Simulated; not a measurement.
# CPr2, PBE: a self-consistent calculation at fixed positions

Program: an electronic-structure code (development build), plane waves with its own PAW datasets. The cell is a known structure type with other elements put in, then strained and with its atoms displaced. It was generated, and needn't be a real material.

## Input

Lengths are in Å, energies in eV and positions fractional. Keys for the starting density, mixing and convergence are left out.

```yaml
crystal:
  lattice:
    - [1.97506, 3.292032, -0.008139]
    - [-1.832496, 3.209723, 0.030764]
    - [-0.111787, -2.145673, 6.297354]
  atoms:
    - { symbol: C, position: [0.021633, 0.982586, 0.969158] }
    - { symbol: Pr, position: [0.258971, 0.252424, 0.748118] }
    - { symbol: Pr, position: [0.695004, 0.818246, 0.177528] }
kpoints:
  mp_grid: { grid: [6, 6, 3], shift: [0.0, 0.0, 0.0] }
magnetization:
  spin_polarized: false
scf:
  occupations: { method: fermi_dirac }
  lower_state_search: "off"
hamiltonian:
  pseudopotentials: { kind: paw }
  xc: pbe
basis:
  ecutwfc: 420
```

## Result

- Free energy: -14119.2958 eV per cell, -4706.4319 eV per atom (its zero depends on the PAW datasets)
- Energy extrapolated to zero smearing: -14118.9072 eV per cell
- Valence electrons: 30
- k-points at the start of the run: 56
- Spin: not polarised

Electrons near each atom are the smooth valence density's integral over a sphere (radii in Å: C 1.06, Pr 1.40). The spheres may overlap, only waves up to 11 Å⁻¹ are summed, and the values aren't ionic charges.

| Atom | Electrons |
|---|---|
| C 1 | 3.64 |
| Pr 2 | 10.48 |
| Pr 3 | 10.52 |

Long-wave Fourier components of the smooth valence density, as its integral over the cell times exp(-iG·r), in electrons:

| h k l | d, Å | Re | Im |
|---|---|---|---|
| 0 0 1 | 6.304 | 8.15 | 1.78 |
| 1 0 0 | 3.288 | 0.15 | -0.75 |
| 1 1 -1 | 3.198 | -0.08 | 0.28 |
| 0 1 0 | 3.188 | 5.00 | -0.22 |
| 1 0 -1 | 3.170 | -9.55 | 0.22 |
| 0 0 2 | 3.152 | -7.17 | -3.85 |
| 1 1 0 | 3.079 | -9.05 | 0.82 |
| 0 1 -1 | 3.030 | -6.74 | 4.33 |
| 1 0 1 | 2.714 | 10.3 | 3.31 |
| 0 1 1 | 2.689 | 11.5 | 0.77 |
| 1 1 -2 | 2.668 | 9.07 | -5.16 |
| 1 0 -2 | 2.525 | -0.31 | -0.29 |
| 1 1 1 | 2.474 | 0.07 | 0.01 |
| 0 1 -2 | 2.427 | -1.99 | 2.58 |

This state isn't known to be the ground state.
